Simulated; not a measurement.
# In2N2, a composed functional: a self-consistent calculation at fixed positions

Program: an electronic-structure code (development build), plane waves with its own PAW datasets. The cell is a known structure type with other elements put in, at an estimated volume. It was generated, and needn't be a real material.

## Input

Lengths are in Å, energies in eV and positions fractional. Keys for the starting density, mixing and convergence are left out.

```yaml
crystal:
  lattice:
    - [3.604354, 0.0, 0.0]
    - [-1.802177, 3.121466, 0.0]
    - [0.0, 0.0, 5.767199]
  atoms:
    - { symbol: In, position: [0.3333, 0.6667, 0.0] }
    - { symbol: In, position: [0.6666, 0.3333, 0.5] }
    - { symbol: "N", position: [0.3333, 0.6667, 0.38] }
    - { symbol: "N", position: [0.6666, 0.3333, 0.88] }
kpoints:
  mp_grid: { grid: [6, 6, 3], shift: [0.0, 0.0, 0.5] }
magnetization:
  spin_polarized: false
scf:
  occupations: { method: methfessel_paxton, width: 0.07 }
  lower_state_search: "off"
hamiltonian:
  pseudopotentials: { kind: paw }
  xc: { exchange: { slater: 0.41, b88: 0.59 }, correlation: pbe }
basis:
  ecutwfc: 420
```

## Result

- Free energy: -11812.7876 eV per cell, -2953.1969 eV per atom (its zero depends on the PAW datasets)
- Energy extrapolated to zero smearing: -11812.7876 eV per cell
- Valence electrons: 36
- k-points at the start of the run: 26
- Spin: not polarised

Electrons near each atom are the smooth valence density's integral over a sphere (radii in Å: In 1.40, N 1.02). The spheres may overlap, only waves up to 11 Å⁻¹ are summed, and the values aren't ionic charges.

| Atom | Electrons |
|---|---|
| In 1 | 11.64 |
| In 2 | 11.64 |
| N 3 | 4.76 |
| N 4 | 4.76 |

Long-wave Fourier components of the smooth valence density, as its integral over the cell times exp(-iG·r), in electrons:

| h k l | d, Å | Re | Im |
|---|---|---|---|
| 0 1 0 | 3.122 | -11.4 | 0.00 |
| 1 0 0 | 3.122 | -11.4 | 0.00 |
| 1 -1 0 | 3.122 | -11.4 | 0.00 |
| 0 0 2 | 2.884 | 15.0 | 6.70 |
| 0 1 1 | 2.745 | 3.77 | 8.04 |
| 0 1 -1 | 2.745 | -3.77 | 8.04 |
| 1 0 1 | 2.745 | -3.77 | -8.04 |
| 1 0 -1 | 2.745 | 3.78 | -8.03 |
| 1 -1 1 | 2.745 | 3.77 | 8.04 |
| 1 -1 -1 | 2.745 | -3.78 | 8.03 |
| 0 1 2 | 2.118 | -5.36 | -2.18 |
| 0 1 -2 | 2.118 | -5.36 | 2.18 |
| 1 0 2 | 2.118 | -5.36 | -2.18 |
| 1 0 -2 | 2.118 | -5.36 | 2.18 |

This state isn't known to be the ground state.
